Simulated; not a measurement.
# O8Be6Sr2, PBEsol: a self-consistent calculation at fixed positions

Program: an electronic-structure code (development build), plane waves with its own PAW datasets. The cell is strained, with displaced atoms. It was generated, and needn't be a real material.

## Input

Lengths are in Å, energies in eV and positions fractional. Keys for the starting density, mixing and convergence are left out.

```yaml
crystal:
  lattice:
    - [4.563043, 0.007279, -0.011073]
    - [-2.275218, 3.949041, 0.00552]
    - [-0.021515, -3.7e-05, 8.88565]
  atoms:
    - { symbol: O, position: [0.661001, 0.327371, 0.249056] }
    - { symbol: O, position: [0.315883, 0.637841, 0.747644] }
    - { symbol: Be, position: [0.013395, 0.013581, 0.002242] }
    - { symbol: Be, position: [0.007371, 0.000443, 0.513463] }
    - { symbol: O, position: [0.663927, 0.990403, 0.999021] }
    - { symbol: O, position: [0.342746, 0.335127, 0.504611] }
    - { symbol: O, position: [0.008294, 0.692331, 0.991986] }
    - { symbol: O, position: [0.669278, 0.98394, 0.498053] }
    - { symbol: O, position: [0.336644, 0.31952, 0.000835] }
    - { symbol: O, position: [0.988116, 0.653134, 0.500542] }
    - { symbol: Sr, position: [0.321596, 0.652035, 0.252724] }
    - { symbol: Sr, position: [0.679849, 0.32814, 0.765786] }
    - { symbol: Be, position: [0.347349, 0.660831, 0.56866] }
    - { symbol: Be, position: [0.324766, 0.669244, 0.93674] }
    - { symbol: Be, position: [0.679762, 0.32779, 0.063364] }
    - { symbol: Be, position: [0.662869, 0.322607, 0.41601] }
kpoints:
  mp_grid: { grid: [5, 5, 2], shift: [0.5, 0.0, 0.5] }
magnetization:
  spin_polarized: false
scf:
  occupations: { method: fermi_dirac, width: 0.0177 }
  lower_state_search: "off"
hamiltonian:
  pseudopotentials: { kind: paw }
  xc: pbesol
basis:
  ecutwfc: 420
```

## Result

- Free energy: -12036.7854 eV per cell, -752.2991 eV per atom (its zero depends on the PAW datasets)
- Energy extrapolated to zero smearing: -12036.7854 eV per cell
- Valence electrons: 80
- k-points at the start of the run: 25
- Spin: not polarised

Electrons near each atom are the smooth valence density's integral over a sphere (radii in Å: O 0.95, Be 1.31, Sr 1.40). The spheres may overlap, only waves up to 11 Å⁻¹ are summed, and the values aren't ionic charges.

| Atom | Electrons |
|---|---|
| O 1 | 5.81 |
| O 2 | 5.76 |
| Be 3 | 5.73 |
| Be 4 | 4.98 |
| O 5 | 5.90 |
| O 6 | 5.88 |
| O 7 | 5.92 |
| O 8 | 5.87 |
| O 9 | 5.91 |
| O 10 | 5.84 |
| Sr 11 | 8.09 |
| Sr 12 | 8.12 |
| Be 13 | 4.79 |
| Be 14 | 4.53 |
| Be 15 | 4.41 |
| Be 16 | 4.69 |

Long-wave Fourier components of the smooth valence density, as the integral over the cell of the density times exp(-iG·r), in electrons:

| h k l | d, Å | Re | Im |
|---|---|---|---|
| 0 0 1 | 8.886 | 0.70 | 0.39 |
| 0 0 2 | 4.443 | 13.2 | 1.60 |
| 1 0 0 | 3.957 | -10.7 | -0.09 |
| 0 1 0 | 3.953 | -11.7 | -0.38 |
| 1 -1 0 | 3.946 | -10.6 | 0.00 |
| 1 0 -1 | 3.621 | -0.09 | -1.15 |
| 1 -1 -1 | 3.612 | 0.04 | -1.25 |
| 0 1 1 | 3.611 | 1.34 | -1.08 |
| 0 1 -1 | 3.611 | 1.42 | -0.13 |
| 1 0 1 | 3.609 | -0.03 | 0.80 |
| 1 -1 1 | 3.601 | -0.59 | -1.55 |
| 0 0 3 | 2.962 | -0.80 | 1.22 |
| 1 0 -2 | 2.961 | 9.52 | 0.45 |
| 1 -1 -2 | 2.957 | 9.63 | 0.20 |

This state isn't known to be the ground state.
